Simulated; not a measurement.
# Pb, a composed functional: a self-consistent calculation at fixed positions

Program: an electronic-structure code (development build), plane waves with its own PAW datasets. The system is an isolated atom, molecule or cluster in a periodic box.

## Input

Lengths are in Å, energies in eV and positions fractional. Keys for the starting density, mixing and convergence are left out.

```yaml
crystal:
  lattice:
    - [8.633829, 0.0, 0.0]
    - [0.0, 11.693643, 0.0]
    - [0.0, 0.0, 9.33489]
  atoms:
    - { symbol: Pb, position: [0.401009, 0.077482, 0.882023] }
kpoints:
  mp_grid: { grid: [1, 1, 1], shift: [0.0, 0.0, 0.0] }
magnetization:
  spin_polarized: false
scf:
  occupations: { method: cold, width: 0.0465 }
  lower_state_search: "off"
hamiltonian:
  pseudopotentials: { kind: paw }
  xc: { exchange: r2scan, correlation: pbesol }
basis:
  ecutwfc: 500
```

## Result

- Free energy: -11931.2914 eV per cell, -11931.2914 eV per atom (its zero depends on the PAW datasets)
- Energy extrapolated to zero smearing: -11931.2759 eV per cell
- Valence electrons: 14
- k-points at the start of the run: 1
- Spin: not polarised

Electrons near each atom are the smooth valence density's integral over a sphere (radii in Å: Pb 1.40). The spheres may overlap, only waves up to 11 Å⁻¹ are summed, and the values aren't ionic charges.

| Atom | Electrons |
|---|---|
| Pb 1 | 11.84 |

Long-wave Fourier components of the smooth valence density, as its integral over the cell times exp(-iG·r), in electrons:

| h k l | d, Å | Re | Im |
|---|---|---|---|
| 0 1 0 | 11.694 | 11.7 | -6.21 |
| 0 0 1 | 9.335 | 9.52 | 8.71 |
| 1 0 0 | 8.634 | -10.3 | -7.41 |
| 0 1 1 | 7.295 | 11.9 | 3.09 |
| 0 1 -1 | 7.295 | 4.13 | -11.6 |
| 1 1 0 | 6.946 | -12.0 | -1.63 |
| 1 -1 0 | 6.946 | -5.40 | -10.9 |
| 1 0 1 | 6.338 | -2.43 | -11.6 |
| 1 0 -1 | 6.338 | -11.7 | 1.40 |
| 0 2 0 | 5.847 | 6.47 | -9.52 |
| 1 1 1 | 5.572 | -7.22 | -8.67 |
| 1 1 -1 | 5.572 | -9.27 | 6.43 |
| 1 -1 1 | 5.572 | 3.11 | -10.8 |
| 1 -1 -1 | 5.572 | -10.5 | -4.05 |

This state isn't known to be the ground state.
